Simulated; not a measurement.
# S8Pd4, a composed functional: a self-consistent calculation at fixed positions

Program: an electronic-structure code (development build), plane waves with its own PAW datasets. The cell matches entry 2310589 of the Crystallography Open Database, at 1.014 times its volume per atom.

## Input

Lengths are in Å, energies in eV and positions fractional. Keys for the starting density, mixing and convergence are left out.

```yaml
crystal:
  lattice:
    - [5.485913, 0.0, 0.0]
    - [0.0, 5.567298, 0.0]
    - [0.0, 0.0, 7.566742]
  atoms:
    - { symbol: S, position: [0.107, 0.112, 0.425] }
    - { symbol: S, position: [0.393, 0.888, 0.925] }
    - { symbol: S, position: [0.607, 0.388, 0.575] }
    - { symbol: S, position: [0.893, 0.612, 0.075] }
    - { symbol: S, position: [0.893, 0.888, 0.575] }
    - { symbol: S, position: [0.607, 0.112, 0.075] }
    - { symbol: S, position: [0.393, 0.612, 0.425] }
    - { symbol: S, position: [0.107, 0.388, 0.925] }
    - { symbol: Pd, position: [0.0, 0.0, 0.0] }
    - { symbol: Pd, position: [0.5, 0.0, 0.5] }
    - { symbol: Pd, position: [0.5, 0.5, 0.0] }
    - { symbol: Pd, position: [0.0, 0.5, 0.5] }
kpoints:
  mp_grid: { grid: [4, 3, 3], shift: [0.5, 0.0, 0.5] }
magnetization:
  spin_polarized: false
scf:
  occupations: { method: methfessel_paxton, width: 0.0426 }
  lower_state_search: "off"
hamiltonian:
  pseudopotentials: { kind: paw }
  xc: { exchange: rpw86, correlation: lyp }
basis:
  ecutwfc: 420
```

## Result

- Free energy: -35401.2353 eV per cell, -2950.1029 eV per atom (its zero depends on the PAW datasets)
- Energy extrapolated to zero smearing: -35401.2353 eV per cell
- Valence electrons: 120
- k-points at the start of the run: 8
- Spin: not polarised

Electrons near each atom are the smooth valence density's integral over a sphere (radii in Å: S 1.32, Pd 1.40). The spheres may overlap, only waves up to 11 Å⁻¹ are summed, and the values aren't ionic charges.

| Atom | Electrons |
|---|---|
| S 1 | 5.60 |
| S 2 | 5.60 |
| S 3 | 5.60 |
| S 4 | 5.60 |
| S 5 | 5.60 |
| S 6 | 5.60 |
| S 7 | 5.60 |
| S 8 | 5.60 |
| Pd 9 | 17.57 |
| Pd 10 | 17.57 |
| Pd 11 | 17.57 |
| Pd 12 | 17.57 |

Long-wave Fourier components of the smooth valence density, as its integral over the cell times exp(-iG·r), in electrons:

| h k l | d, Å | Re | Im |
|---|---|---|---|
| 0 0 2 | 3.783 | 70.0 | 0.00 |
| 1 1 1 | 3.472 | 38.0 | 0.00 |
| 1 1 -1 | 3.472 | 38.0 | 0.00 |
| 1 -1 1 | 3.472 | 38.0 | 0.00 |
| 1 -1 -1 | 3.472 | 38.0 | 0.00 |
| 1 0 2 | 3.115 | 10.7 | 0.00 |
| 1 0 -2 | 3.115 | -10.7 | 0.00 |
| 0 2 0 | 2.784 | 47.0 | 0.00 |
| 2 0 0 | 2.743 | 47.4 | 0.00 |
| 1 1 2 | 2.718 | 7.07 | 0.00 |
| 1 1 -2 | 2.718 | -7.07 | 0.00 |
| 1 -1 2 | 2.718 | -7.07 | 0.00 |
| 1 -1 -2 | 2.718 | 7.07 | 0.00 |
| 0 2 1 | 2.612 | -7.33 | 0.00 |

This state isn't known to be the ground state.
